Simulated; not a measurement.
# Y2P2O7B, r2SCAN: a self-consistent calculation at fixed positions

Program: an electronic-structure code (development build), plane waves with its own PAW datasets. The cell is a crystal's, with a point defect. It was generated, and needn't be a real material.

## Input

Lengths are in Å, energies in eV and positions fractional. Keys for the starting density, mixing and convergence are left out.

```yaml
crystal:
  lattice:
    - [-3.716782, 3.670213, 2.941179]
    - [3.746529, -3.636578, 2.936733]
    - [3.469276, 3.389072, -2.902715]
  atoms:
    - { symbol: "Y", position: [0.877272, 0.142812, 0.741172] }
    - { symbol: "Y", position: [0.139253, 0.883386, 0.256906] }
    - { symbol: P, position: [0.615951, 0.37855, 0.245329] }
    - { symbol: P, position: [0.358402, 0.61528, 0.74874] }
    - { symbol: O, position: [0.639872, 0.2096, 0.422912] }
    - { symbol: O, position: [0.198473, 0.265214, 0.566693] }
    - { symbol: O, position: [0.293855, 0.231963, 0.071917] }
    - { symbol: O, position: [0.217282, 0.655946, 0.9218] }
    - { symbol: O, position: [0.360865, 0.800981, 0.582553] }
    - { symbol: B, position: [0.808983, 0.358257, 0.075655] }
    - { symbol: O, position: [0.701898, 0.7655, 0.918049] }
    - { symbol: O, position: [0.775186, 0.722659, 0.429566] }
kpoints:
  mp_grid: { grid: [4, 4, 4], shift: [0.0, 0.5, 0.0] }
magnetization:
  spin_polarized: false
scf:
  occupations: { method: fermi_dirac, width: 0.1009 }
  lower_state_search: "off"
hamiltonian:
  pseudopotentials: { kind: paw }
  xc: r2scan
basis:
  ecutwfc: 500
```

## Result

- Free energy: -13384.0141 eV per cell, -1115.3345 eV per atom (its zero depends on the PAW datasets)
- Energy extrapolated to zero smearing: -13383.9512 eV per cell
- Valence electrons: 77
- k-points at the start of the run: 32
- Spin: not polarised

Electrons near each atom are the smooth valence density's integral over a sphere (radii in Å: Y 1.40, P 1.39, O 0.95, B 1.15). The spheres may overlap, only waves up to 11 Å⁻¹ are summed, and the values aren't ionic charges.

| Atom | Electrons |
|---|---|
| Y 1 | 9.06 |
| Y 2 | 8.92 |
| P 3 | 8.30 |
| P 4 | 8.70 |
| O 5 | 5.89 |
| O 6 | 5.84 |
| O 7 | 5.95 |
| O 8 | 5.97 |
| O 9 | 5.87 |
| B 10 | 3.02 |
| O 11 | 5.84 |
| O 12 | 5.83 |

Long-wave Fourier components of the smooth valence density, as its integral over the cell times exp(-iG·r), in electrons:

| h k l | d, Å | Re | Im |
|---|---|---|---|
| 1 -1 0 | 5.221 | 2.00 | 1.53 |
| 0 0 1 | 4.871 | -3.60 | 1.85 |
| 0 1 0 | 4.577 | 4.33 | 1.68 |
| 1 0 0 | 4.540 | 0.75 | -3.72 |
| 1 0 -1 | 4.531 | 1.96 | -4.39 |
| 0 1 -1 | 4.488 | -3.40 | 3.74 |
| 1 -1 -1 | 3.601 | 25.1 | 3.09 |
| 1 -1 1 | 3.523 | -20.6 | -1.23 |
| 1 1 -1 | 2.939 | -3.73 | 1.69 |
| 1 -2 0 | 2.883 | -0.08 | 1.03 |
| 2 -1 -1 | 2.873 | -6.28 | 0.94 |
| 2 -1 0 | 2.855 | 2.13 | 4.20 |
| 1 -2 1 | 2.840 | 1.90 | 1.82 |
| 0 1 1 | 2.772 | -4.71 | 1.34 |

This state isn't known to be the ground state.
